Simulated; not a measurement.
# Ga2N7SrLi2, a composed functional: a self-consistent calculation at fixed positions

Program: an electronic-structure code (development build), plane waves with its own PAW datasets. The cell is a known structure type with other elements put in, at an estimated volume, with no exact symmetry. It was generated, and needn't be a real material.

## Input

Lengths are in Å, energies in eV and positions fractional. Keys for the starting density, mixing and convergence are left out.

```yaml
crystal:
  lattice:
    - [-0.0227352, 4.16153894, 0.09100402]
    - [4.03598147, -0.0227352, 0.00370054]
    - [1.99809794, 1.85974163, -9.48319828]
  atoms:
    - { symbol: Ga, position: [0.385249, 0.38765, 0.232144] }
    - { symbol: Ga, position: [0.618861, 0.61659, 0.766801] }
    - { symbol: "N", position: [0.280491, 0.290433, 0.434905] }
    - { symbol: "N", position: [0.715693, 0.719233, 0.566553] }
    - { symbol: "N", position: [0.612377, 0.093298, 0.797603] }
    - { symbol: "N", position: [0.102082, 0.605299, 0.802603] }
    - { symbol: "N", position: [0.399837, 0.902125, 0.199728] }
    - { symbol: "N", position: [0.895557, 0.386018, 0.204847] }
    - { symbol: Sr, position: [0.003375, 0.995348, 0.002543] }
    - { symbol: "N", position: [0.499023, 0.496786, 0.999762] }
    - { symbol: Li, position: [0.750944, 0.252263, 0.499002] }
    - { symbol: Li, position: [0.236819, 0.743588, 0.501705] }
kpoints:
  mp_grid: { grid: [5, 5, 2], shift: [0.0, 0.5, 0.5] }
magnetization:
  spin_polarized: false
scf:
  occupations: { method: fermi_dirac, width: 0.0436 }
  lower_state_search: "off"
hamiltonian:
  pseudopotentials: { kind: paw }
  xc: { exchange: r2scan, correlation: pbe }
basis:
  ecutwfc: 500
```

## Result

- Free energy: -14224.1980 eV per cell, -1185.3498 eV per atom (its zero depends on the PAW datasets)
- Energy extrapolated to zero smearing: -14224.1637 eV per cell
- Valence electrons: 77
- k-points at the start of the run: 25
- Spin: not polarised

Electrons near each atom are the smooth valence density's integral over a sphere (radii in Å: Ga 1.40, N 1.02, Sr 1.40, Li 1.40). The spheres may overlap, only waves up to 11 Å⁻¹ are summed, and the values aren't ionic charges.

| Atom | Electrons |
|---|---|
| Ga 1 | 12.64 |
| Ga 2 | 12.66 |
| N 3 | 4.55 |
| N 4 | 4.57 |
| N 5 | 4.50 |
| N 6 | 4.48 |
| N 7 | 4.51 |
| N 8 | 4.48 |
| Sr 9 | 8.05 |
| N 10 | 4.44 |
| Li 11 | 3.02 |
| Li 12 | 3.02 |

Long-wave Fourier components of the smooth valence density, as its integral over the cell times exp(-iG·r), in electrons:

| h k l | d, Å | Re | Im |
|---|---|---|---|
| 0 0 1 | 9.524 | 7.91 | -0.12 |
| 0 0 2 | 4.762 | -13.4 | -0.22 |
| 1 0 0 | 4.100 | -14.4 | 0.32 |
| 1 0 1 | 4.026 | -15.0 | -0.04 |
| 0 1 0 | 3.950 | -14.6 | 0.29 |
| 0 1 1 | 3.946 | -14.7 | 0.31 |
| 1 0 -1 | 3.551 | 17.5 | -0.38 |
| 1 0 2 | 3.411 | 17.0 | -0.32 |
| 0 1 -1 | 3.409 | 17.8 | 0.00 |
| 0 1 2 | 3.403 | 16.5 | -0.45 |
| 0 0 3 | 3.175 | -14.7 | 0.03 |
| 1 -1 0 | 2.912 | 15.4 | 0.40 |
| 1 1 1 | 2.880 | 15.3 | -0.66 |
| 1 0 -2 | 2.872 | 11.2 | -1.07 |

This state isn't known to be the ground state.
